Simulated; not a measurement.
# Au6Ge2Sr2, r2SCAN: a self-consistent calculation at fixed positions

Program: an electronic-structure code (development build), plane waves with its own PAW datasets. The cell matches entry 4117645 of the Crystallography Open Database, at 1.006 times its volume per atom.

## Input

Lengths are in Å, energies in eV and positions fractional. Keys for the starting density, mixing and convergence are left out.

```yaml
crystal:
  lattice:
    - [6.286117, 0.0, 0.0]
    - [0.0, 6.286117, 0.0]
    - [0.0, 0.0, 5.504924]
  atoms:
    - { symbol: Au, position: [0.0, 0.5, 0.5] }
    - { symbol: Au, position: [0.0, 0.0, 0.5] }
    - { symbol: Au, position: [0.5, 0.0, 0.5] }
    - { symbol: Au, position: [0.5, 0.5, 0.5] }
    - { symbol: Au, position: [0.25, 0.25, 0.82128] }
    - { symbol: Au, position: [0.75, 0.75, 0.17872] }
    - { symbol: Ge, position: [0.25, 0.25, 0.2683] }
    - { symbol: Ge, position: [0.75, 0.75, 0.7317] }
    - { symbol: Sr, position: [0.25, 0.75, 0.0] }
    - { symbol: Sr, position: [0.75, 0.25, 0.0] }
kpoints:
  mp_grid: { grid: [3, 3, 3], shift: [0.5, 0.5, 0.5] }
magnetization:
  spin_polarized: false
scf:
  occupations: { method: fermi_dirac, width: 0.0136 }
  lower_state_search: "off"
hamiltonian:
  pseudopotentials: { kind: paw }
  xc: r2scan
basis:
  ecutwfc: 500
```

## Result

- Free energy: -94702.4677 eV per cell, -9470.2468 eV per atom (its zero depends on the PAW datasets)
- Energy extrapolated to zero smearing: -94702.4657 eV per cell
- Valence electrons: 162
- k-points at the start of the run: 6
- Spin: not polarised

Electrons near each atom are the smooth valence density's integral over a sphere (radii in Å: Au 1.40, Ge 1.40, Sr 1.40). The spheres may overlap, only waves up to 11 Å⁻¹ are summed, and the values aren't ionic charges.

| Atom | Electrons |
|---|---|
| Au 1 | 17.93 |
| Au 2 | 17.93 |
| Au 3 | 17.93 |
| Au 4 | 17.93 |
| Au 5 | 17.96 |
| Au 6 | 17.96 |
| Ge 7 | 13.23 |
| Ge 8 | 13.23 |
| Sr 9 | 7.99 |
| Sr 10 | 7.99 |

Long-wave Fourier components of the smooth valence density, as its integral over the cell times exp(-iG·r), in electrons:

| h k l | d, Å | Re | Im |
|---|---|---|---|
| 0 0 1 | 5.505 | -38.9 | 0.00 |
| 1 1 0 | 4.445 | -40.1 | 0.00 |
| 1 -1 0 | 4.445 | 40.1 | 0.00 |
| 0 1 1 | 4.141 | 3.92 | 0.00 |
| 0 1 -1 | 4.141 | -3.92 | 0.00 |
| 1 0 1 | 4.141 | 3.92 | 0.00 |
| 1 0 -1 | 4.141 | -3.92 | 0.00 |
| 1 1 1 | 3.458 | 1.55 | 0.00 |
| 1 1 -1 | 3.458 | 1.55 | 0.00 |
| 1 -1 1 | 3.458 | -1.55 | 0.00 |
| 1 -1 -1 | 3.458 | -1.55 | 0.00 |
| 0 2 0 | 3.143 | -4.93 | 0.00 |
| 2 0 0 | 3.143 | -4.93 | 0.00 |
| 0 0 2 | 2.752 | 20.1 | 0.00 |

This state isn't known to be the ground state.
